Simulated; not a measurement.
# Pr4As4S4, r2SCAN: a self-consistent calculation at fixed positions

Program: an electronic-structure code (development build), plane waves with its own PAW datasets. The cell is a crystal's, with a point defect. It was generated, and needn't be a real material.

## Input

Lengths are in Å, energies in eV and positions fractional. Keys for the starting density, mixing and convergence are left out.

```yaml
crystal:
  lattice:
    - [7.33651, 0.078191, -0.144353]
    - [0.041686, 4.019679, -0.045669]
    - [-0.189351, -0.112366, 9.884868]
  atoms:
    - { symbol: Pr, position: [0.225816, 0.203651, 0.367776] }
    - { symbol: Pr, position: [0.312107, 0.74228, 0.844823] }
    - { symbol: Pr, position: [0.732173, 0.213448, 0.172732] }
    - { symbol: Pr, position: [0.77883, 0.781246, 0.657514] }
    - { symbol: As, position: [0.087463, 0.242675, 0.045343] }
    - { symbol: S, position: [0.419651, 0.729393, 0.539971] }
    - { symbol: As, position: [0.582213, 0.270927, 0.456677] }
    - { symbol: As, position: [0.914457, 0.77967, 0.975885] }
    - { symbol: As, position: [0.125918, 0.208551, 0.629057] }
    - { symbol: S, position: [0.408574, 0.790029, 0.139244] }
    - { symbol: S, position: [0.557466, 0.245794, 0.840899] }
    - { symbol: S, position: [0.891545, 0.762068, 0.381097] }
kpoints:
  mp_grid: { grid: [3, 5, 2], shift: [0.0, 0.0, 0.0] }
magnetization:
  spin_polarized: false
scf:
  occupations: { method: gaussian, width: 0.0138 }
hamiltonian:
  pseudopotentials: { kind: paw }
  xc: r2scan
basis:
  ecutwfc: 500
```

## Result

- Free energy: -50887.0083 eV per cell, -4240.5840 eV per atom (its zero depends on the PAW datasets)
- Energy extrapolated to zero smearing: -50887.0069 eV per cell
- Valence electrons: 136
- k-points at the start of the run: 16
- Spin: not polarised

Electrons near each atom are the smooth valence density's integral over a sphere (radii in Å: Pr 1.40, As 1.40, S 1.32). The spheres may overlap, only waves up to 11 Å⁻¹ are summed, and the values aren't ionic charges.

| Atom | Electrons |
|---|---|
| Pr 1 | 10.42 |
| Pr 2 | 10.35 |
| Pr 3 | 10.32 |
| Pr 4 | 10.31 |
| As 5 | 14.13 |
| S 6 | 5.39 |
| As 7 | 14.18 |
| As 8 | 14.19 |
| As 9 | 14.09 |
| S 10 | 5.25 |
| S 11 | 5.37 |
| S 12 | 5.29 |

Long-wave Fourier components of the smooth valence density, as the integral over the cell of the density times exp(-iG·r), in electrons:

| h k l | d, Å | Re | Im |
|---|---|---|---|
| 0 0 1 | 9.877 | -0.94 | 3.20 |
| 1 0 0 | 7.331 | 9.88 | -2.75 |
| 1 0 -1 | 5.998 | 12.5 | -2.13 |
| 1 0 1 | 5.781 | 24.1 | 2.65 |
| 0 0 2 | 4.939 | 21.7 | -5.64 |
| 1 0 -2 | 4.171 | 4.64 | 14.2 |
| 1 0 2 | 4.025 | 13.7 | -13.4 |
| 0 1 0 | 4.018 | 10.3 | -15.6 |
| 0 1 -1 | 3.751 | 17.1 | 14.9 |
| 0 1 1 | 3.694 | -14.4 | 14.3 |
| 2 0 0 | 3.666 | -2.37 | -10.0 |
| 1 1 0 | 3.554 | -5.72 | -0.33 |
| 1 -1 0 | 3.494 | 17.1 | -1.27 |
| 2 0 -1 | 3.481 | 8.27 | 14.6 |

This state isn't known to be the ground state. Spin polarisation was switched off, and a magnetic state may lie much lower.
